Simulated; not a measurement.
# Au2Cr2S4Hf2Te2Ge2, a composed functional: a self-consistent calculation at fixed positions

Program: an electronic-structure code (development build), plane waves with its own PAW datasets. The cell is a stack of two films. It was generated, and needn't be a real material.

## Input

Lengths are in Å, energies in eV and positions fractional. Keys for the starting density, mixing and convergence are left out.

```yaml
crystal:
  lattice:
    - [3.675738, -0.013012, 0.030649]
    - [0.028193, -8.128755, 0.300298]
    - [0.08354, -0.377747, 10.076423]
  atoms:
    - { symbol: Au, position: [0.793973, 0.968812, 0.123794] }
    - { symbol: Au, position: [0.307918, 0.070401, 0.38427] }
    - { symbol: Cr, position: [0.283806, 0.470689, 0.121998] }
    - { symbol: Cr, position: [0.774152, 0.588881, 0.385508] }
    - { symbol: S, position: [0.797438, 0.269349, 0.073011] }
    - { symbol: S, position: [0.263893, 0.378926, 0.329919] }
    - { symbol: S, position: [0.798761, 0.670092, 0.185881] }
    - { symbol: S, position: [0.308112, 0.782074, 0.437451] }
    - { symbol: Hf, position: [0.37448, 0.842836, 0.891527] }
    - { symbol: Hf, position: [0.879936, 0.360459, 0.664574] }
    - { symbol: Te, position: [0.412979, 0.225429, 0.888704] }
    - { symbol: Te, position: [0.902909, 0.978072, 0.668388] }
    - { symbol: Ge, position: [0.404798, 0.606793, 0.668788] }
    - { symbol: Ge, position: [0.907634, 0.59975, 0.881373] }
kpoints:
  mp_grid: { grid: [5, 3, 2], shift: [0.0, 0.5, 0.5] }
magnetization:
  spin_polarized: false
scf:
  occupations: { method: fermi_dirac }
  lower_state_search: "off"
hamiltonian:
  pseudopotentials: { kind: paw }
  xc: { exchange: slater, correlation: pbe }
basis:
  ecutwfc: 420
```

## Result

- Free energy: -88232.1722 eV per cell, -6302.2980 eV per atom (its zero depends on the PAW datasets)
- Energy extrapolated to zero smearing: -88231.9263 eV per cell
- Valence electrons: 202
- k-points at the start of the run: 15
- Spin: not polarised

Electrons near each atom are the smooth valence density's integral over a sphere (radii in Å: Au 1.40, Cr 1.40, S 1.32, Hf 1.40, Te 1.40, Ge 1.40). The spheres may overlap, only waves up to 11 Å⁻¹ are summed, and the values aren't ionic charges.

| Atom | Electrons |
|---|---|
| Au 1 | 17.72 |
| Au 2 | 17.70 |
| Cr 3 | 13.33 |
| Cr 4 | 13.48 |
| S 5 | 5.34 |
| S 6 | 5.29 |
| S 7 | 5.43 |
| S 8 | 5.24 |
| Hf 9 | 23.82 |
| Hf 10 | 23.83 |
| Te 11 | 14.11 |
| Te 12 | 14.00 |
| Ge 13 | 12.86 |
| Ge 14 | 12.89 |

Long-wave Fourier components of the smooth valence density, as its integral over the cell times exp(-iG·r), in electrons:

| h k l | d, Å | Re | Im |
|---|---|---|---|
| 0 0 1 | 10.055 | 12.3 | 23.3 |
| 0 1 0 | 8.112 | -3.00 | 6.42 |
| 0 1 1 | 6.556 | 8.00 | 2.05 |
| 0 1 -1 | 6.096 | 9.21 | 17.8 |
| 0 0 2 | 5.027 | -11.5 | 5.67 |
| 0 1 2 | 4.423 | -8.44 | 18.1 |
| 0 1 -2 | 4.138 | 28.2 | -8.43 |
| 0 2 0 | 4.056 | 23.1 | 8.22 |
| 0 2 1 | 3.862 | -29.5 | -5.36 |
| 1 0 0 | 3.675 | -0.98 | 0.46 |
| 0 2 -1 | 3.668 | 7.12 | 36.9 |
| 1 0 1 | 3.470 | -14.6 | -1.56 |
| 1 0 -1 | 3.434 | -9.41 | -9.75 |
| 1 1 0 | 3.355 | -8.20 | -16.8 |

This state isn't known to be the ground state.
